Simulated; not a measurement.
# Be2Ti2O6, PBEsol +U: a self-consistent calculation at fixed positions

Program: an electronic-structure code (development build), plane waves with its own PAW datasets. The cell is a known structure type with other elements put in, then strained and with its atoms displaced. It was generated, and needn't be a real material.

## Input

Lengths are in Å, energies in eV and positions fractional. Keys for the starting density, mixing and convergence are left out.

```yaml
crystal:
  lattice:
    - [2.118998, -1.559467, -3.885314]
    - [0.000752, 2.625169, -3.883797]
    - [3.091673, 1.559856, 3.88457]
  atoms:
    - { symbol: Be, position: [0.349718, 0.34572, 0.035904] }
    - { symbol: Be, position: [0.676339, 0.654814, 0.996033] }
    - { symbol: Ti, position: [0.173984, 0.13028, 0.457043] }
    - { symbol: Ti, position: [0.852869, 0.817422, 0.522828] }
    - { symbol: O, position: [0.551022, 0.969296, 0.769994] }
    - { symbol: O, position: [0.234059, 0.53605, 0.74732] }
    - { symbol: O, position: [0.976825, 0.262156, 0.777748] }
    - { symbol: O, position: [0.462921, 0.023305, 0.238556] }
    - { symbol: O, position: [0.692245, 0.480674, 0.221611] }
    - { symbol: O, position: [0.032646, 0.726547, 0.234647] }
kpoints:
  mp_grid: { grid: [5, 5, 4], shift: [0.0, 0.5, 0.5] }
magnetization:
  spin_polarized: false
scf:
  occupations: { method: fermi_dirac, width: 0.0135 }
hamiltonian:
  pseudopotentials: { kind: paw }
  xc: pbesol
  hubbard:
    projectors: all-electron-ortho-atomic
    sites:
      - { species: Ti, l: d, u_eff: 5.97 }
      - { species: O, l: p, u_eff: 0.0 }
    v: [{ species: [Ti, O], l: [d, p], v: 0.85, r_cut: 2.194 }]
basis:
  ecutwfc: 420
```

## Result

- Free energy: -8495.0397 eV per cell, -849.5040 eV per atom (its zero depends on the PAW datasets)
- Energy extrapolated to zero smearing: -8495.0397 eV per cell
- Valence electrons: 64
- k-points at the start of the run: 50
- Spin: not polarised

Electrons near each atom are the smooth valence density's integral over a sphere (radii in Å: Be 1.31, Ti 1.40, O 0.95). The spheres may overlap, only waves up to 11 Å⁻¹ are summed, and the values aren't ionic charges.

| Atom | Electrons |
|---|---|
| Be 1 | 3.40 |
| Be 2 | 3.69 |
| Ti 3 | 12.17 |
| Ti 4 | 12.67 |
| O 5 | 5.80 |
| O 6 | 5.84 |
| O 7 | 5.78 |
| O 8 | 5.87 |
| O 9 | 5.88 |
| O 10 | 5.89 |

Long-wave Fourier components of the smooth valence density, as its integral over the cell times exp(-iG·r), in electrons:

| h k l | d, Å | Re | Im |
|---|---|---|---|
| 0 0 1 | 4.447 | -12.3 | -1.26 |
| 1 0 0 | 3.889 | 7.05 | -0.81 |
| 1 1 -1 | 3.885 | 9.03 | 0.46 |
| 0 1 0 | 3.883 | 7.15 | 2.25 |
| 1 1 0 | 3.470 | -13.2 | 0.25 |
| 0 1 -1 | 3.469 | -12.7 | -1.44 |
| 1 0 -1 | 3.468 | -10.9 | -0.57 |
| 1 0 1 | 2.580 | -4.72 | 3.12 |
| 1 1 -2 | 2.576 | -5.27 | 0.46 |
| 0 1 1 | 2.576 | -3.73 | -2.11 |
| 2 1 -1 | 2.346 | 0.38 | -1.61 |
| 1 -1 0 | 2.345 | 2.48 | -2.46 |
| 1 2 -1 | 2.344 | 3.06 | 1.76 |
| 1 1 1 | 2.231 | 1.51 | -1.60 |

This state isn't known to be the ground state.
